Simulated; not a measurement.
# Al2TaO3, PBE: a self-consistent calculation at fixed positions

Program: an electronic-structure code (development build), plane waves with its own PAW datasets. The cell is a known structure type with other elements put in, then strained and with its atoms displaced. It was generated, and needn't be a real material.

## Input

Lengths are in Å, energies in eV and positions fractional. Keys for the starting density, mixing and convergence are left out.

```yaml
crystal:
  lattice:
    - [2.700645, 4.558998, 0.041799]
    - [-2.77157, 4.599946, 0.039213]
    - [0.001739, 0.031451, 3.688153]
  atoms:
    - { symbol: Al, position: [0.29902, 0.330184, 0.493711] }
    - { symbol: Al, position: [0.687953, 0.622748, 0.530318] }
    - { symbol: Ta, position: [0.970032, 0.051395, 0.004827] }
    - { symbol: O, position: [0.465408, 0.519778, 0.024313] }
    - { symbol: O, position: [0.465924, 0.031035, 0.981305] }
    - { symbol: O, position: [0.989324, 0.51792, 0.99417] }
kpoints:
  mp_grid: { grid: [4, 4, 5], shift: [0.0, 0.5, 0.0] }
magnetization:
  spin_polarized: false
scf:
  occupations: { method: fermi_dirac }
  lower_state_search: "off"
hamiltonian:
  pseudopotentials: { kind: paw }
  xc: pbe
basis:
  ecutwfc: 420
```

## Result

- Free energy: -12704.5142 eV per cell, -2117.4190 eV per atom (its zero depends on the PAW datasets)
- Energy extrapolated to zero smearing: -12704.4458 eV per cell
- Valence electrons: 37
- k-points at the start of the run: 40
- Spin: not polarised

Electrons near each atom are the smooth valence density's integral over a sphere (radii in Å: Al 1.40, Ta 1.40, O 0.95). The spheres may overlap, only waves up to 11 Å⁻¹ are summed, and the values aren't ionic charges.

| Atom | Electrons |
|---|---|
| Al 1 | 1.66 |
| Al 2 | 1.63 |
| Ta 3 | 10.47 |
| O 4 | 5.47 |
| O 5 | 5.48 |
| O 6 | 5.52 |

Long-wave Fourier components of the smooth valence density, as its integral over the cell times exp(-iG·r), in electrons:

| h k l | d, Å | Re | Im |
|---|---|---|---|
| 0 1 0 | 4.729 | 1.86 | -3.10 |
| 1 0 0 | 4.666 | 3.19 | -0.18 |
| 1 1 0 | 4.579 | 2.43 | -0.94 |
| 0 0 1 | 3.688 | 20.8 | -0.09 |
| 0 1 1 | 2.919 | 1.79 | -0.83 |
| 1 0 1 | 2.907 | 1.80 | -0.34 |
| 0 1 -1 | 2.897 | 1.60 | -2.39 |
| 1 1 1 | 2.897 | 1.94 | -1.78 |
| 1 0 -1 | 2.879 | 1.92 | -0.58 |
| 1 1 -1 | 2.848 | 1.62 | 1.30 |
| 1 -1 0 | 2.736 | 1.45 | 1.82 |
| 1 2 0 | 2.683 | 1.28 | -2.21 |
| 2 1 0 | 2.648 | 1.90 | -0.04 |
| 0 2 0 | 2.365 | 14.2 | -5.99 |

This state isn't known to be the ground state.
